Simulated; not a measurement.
# O2Hg2Ge2Se8, PBE: a self-consistent calculation at fixed positions

Program: an electronic-structure code (development build), plane waves with its own PAW datasets. The cell is a slab in vacuum. It was generated, and needn't be a real material.

## Input

Lengths are in Å, energies in eV and positions fractional. Keys for the starting density, mixing and convergence are left out.

```yaml
crystal:
  lattice:
    - [6.055251, 0.0, 0.0]
    - [-2.800229, 5.389048, 0.0]
    - [0.0, 0.0, 19.959636]
  atoms:
    - { symbol: O, position: [0.983944, 0.97444, 0.443992] }
    - { symbol: O, position: [0.980574, 0.007695, 0.180682] }
    - { symbol: Hg, position: [0.595292, 0.241045, 0.319801] }
    - { symbol: Hg, position: [0.292389, 0.632317, 0.03953] }
    - { symbol: Ge, position: [0.269546, 0.676944, 0.31275] }
    - { symbol: Ge, position: [0.704832, 0.280705, 0.048742] }
    - { symbol: Se, position: [0.914418, 0.443113, 0.136444] }
    - { symbol: Se, position: [0.449123, 0.91977, 0.224564] }
    - { symbol: Se, position: [0.931005, 0.485674, 0.497191] }
    - { symbol: Se, position: [0.495609, 0.943718, 0.399746] }
    - { symbol: Se, position: [0.88106, 0.715139, 0.312225] }
    - { symbol: Se, position: [0.705797, 0.918001, 0.052837] }
    - { symbol: Se, position: [0.180513, 0.288394, 0.308964] }
    - { symbol: Se, position: [0.316727, 0.170812, 0.049007] }
kpoints:
  mp_grid: { grid: [4, 4, 1], shift: [0.0, 0.5, 0.0] }
magnetization:
  spin_polarized: false
scf:
  occupations: { method: fermi_dirac }
  lower_state_search: "off"
hamiltonian:
  pseudopotentials: { kind: paw }
  xc: pbe
basis:
  ecutwfc: 420
```

## Result

- Free energy: -81087.7041 eV per cell, -5791.9789 eV per atom (its zero depends on the PAW datasets)
- Energy extrapolated to zero smearing: -81087.4086 eV per cell
- Valence electrons: 208
- k-points at the start of the run: 8
- Spin: not polarised

Electrons near each atom are the smooth valence density's integral over a sphere (radii in Å: O 0.95, Hg 1.40, Ge 1.40, Se 1.40). The spheres may overlap, only waves up to 11 Å⁻¹ are summed, and the values aren't ionic charges.

| Atom | Electrons |
|---|---|
| O 1 | 5.14 |
| O 2 | 5.17 |
| Hg 3 | 18.85 |
| Hg 4 | 18.61 |
| Ge 5 | 13.48 |
| Ge 6 | 13.66 |
| Se 7 | 15.02 |
| Se 8 | 14.99 |
| Se 9 | 14.42 |
| Se 10 | 15.06 |
| Se 11 | 14.79 |
| Se 12 | 15.21 |
| Se 13 | 15.05 |
| Se 14 | 15.10 |

Long-wave Fourier components of the smooth valence density, as its integral over the cell times exp(-iG·r), in electrons:

| h k l | d, Å | Re | Im |
|---|---|---|---|
| 0 0 1 | 19.960 | 18.0 | -124 |
| 0 0 2 | 9.980 | 12.4 | 4.49 |
| 0 0 3 | 6.653 | 55.7 | -37.7 |
| 0 1 0 | 5.389 | 3.81 | -4.77 |
| 1 0 0 | 5.373 | -8.37 | -0.37 |
| 0 1 1 | 5.203 | 1.06 | -16.3 |
| 0 1 -1 | 5.203 | 4.08 | 1.62 |
| 1 0 1 | 5.189 | -18.2 | 4.74 |
| 1 0 -1 | 5.189 | -10.8 | -13.6 |
| 1 -1 0 | 5.183 | -52.5 | 1.57 |
| 1 -1 1 | 5.017 | 1.40 | 43.8 |
| 1 -1 -1 | 5.017 | 5.55 | -12.7 |
| 0 0 4 | 4.990 | 19.4 | -74.7 |
| 0 1 2 | 4.742 | -14.3 | 3.55 |

This state isn't known to be the ground state.
